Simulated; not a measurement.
# Pd4Br4Se4, r2SCAN: a self-consistent calculation at fixed positions

Program: an electronic-structure code (development build), plane waves with its own PAW datasets. The cell is a known structure type with other elements put in, at an estimated volume. It was generated, and needn't be a real material.

## Input

Lengths are in Å, energies in eV and positions fractional. Keys for the starting density, mixing and convergence are left out.

```yaml
crystal:
  lattice:
    - [6.413407, 0.0, 0.0]
    - [0.0, 6.413407, 0.0]
    - [0.0, 0.0, 6.413407]
  atoms:
    - { symbol: Pd, position: [0.99618, 0.99618, 0.99618] }
    - { symbol: Pd, position: [0.50382, 0.00382, 0.49618] }
    - { symbol: Pd, position: [0.49618, 0.50382, 0.00382] }
    - { symbol: Pd, position: [0.00382, 0.49618, 0.50382] }
    - { symbol: Br, position: [0.62342, 0.62342, 0.62342] }
    - { symbol: Br, position: [0.87658, 0.37658, 0.12342] }
    - { symbol: Br, position: [0.12342, 0.87658, 0.37658] }
    - { symbol: Br, position: [0.37658, 0.12342, 0.87658] }
    - { symbol: Se, position: [0.38203, 0.38203, 0.38203] }
    - { symbol: Se, position: [0.11797, 0.61797, 0.88203] }
    - { symbol: Se, position: [0.88203, 0.11797, 0.61797] }
    - { symbol: Se, position: [0.61797, 0.88203, 0.11797] }
kpoints:
  mp_grid: { grid: [3, 3, 3], shift: [0.5, 0.5, 0.5] }
magnetization:
  spin_polarized: false
scf:
  occupations: { method: fermi_dirac, width: 0.0145 }
  lower_state_search: "off"
hamiltonian:
  pseudopotentials: { kind: paw }
  xc: r2scan
basis:
  ecutwfc: 500
```

## Result

- Free energy: -61026.9123 eV per cell, -5085.5760 eV per atom (its zero depends on the PAW datasets)
- Energy extrapolated to zero smearing: -61026.9082 eV per cell
- Valence electrons: 164
- k-points at the start of the run: 4
- Spin: not polarised

Electrons near each atom are the smooth valence density's integral over a sphere (radii in Å: Pd 1.40, Br 1.40, Se 1.40). The spheres may overlap, only waves up to 11 Å⁻¹ are summed, and the values aren't ionic charges.

| Atom | Electrons |
|---|---|
| Pd 1 | 17.16 |
| Pd 2 | 17.16 |
| Pd 3 | 17.16 |
| Pd 4 | 17.16 |
| Br 5 | 6.08 |
| Br 6 | 6.08 |
| Br 7 | 6.08 |
| Br 8 | 6.08 |
| Se 9 | 14.85 |
| Se 10 | 14.85 |
| Se 11 | 14.85 |
| Se 12 | 14.85 |

Long-wave Fourier components of the smooth valence density, as its integral over the cell times exp(-iG·r), in electrons:

| h k l | d, Å | Re | Im |
|---|---|---|---|
| 0 1 1 | 4.535 | 0.00 | 18.4 |
| 0 1 -1 | 4.535 | 0.00 | 18.4 |
| 1 0 1 | 4.535 | 0.00 | 18.4 |
| 1 0 -1 | 4.535 | 0.00 | -18.4 |
| 1 1 0 | 4.535 | 0.00 | 18.4 |
| 1 -1 0 | 4.535 | 0.00 | 18.4 |
| 1 1 1 | 3.703 | 28.3 | 9.68 |
| 1 1 -1 | 3.703 | 28.3 | -9.68 |
| 1 -1 1 | 3.703 | 28.3 | -9.68 |
| 1 -1 -1 | 3.703 | 28.3 | 9.68 |
| 0 0 2 | 3.207 | 53.0 | 0.00 |
| 0 2 0 | 3.207 | 53.0 | 0.00 |
| 2 0 0 | 3.207 | 53.0 | 0.00 |
| 0 1 2 | 2.868 | 0.00 | -21.2 |

This state isn't known to be the ground state.
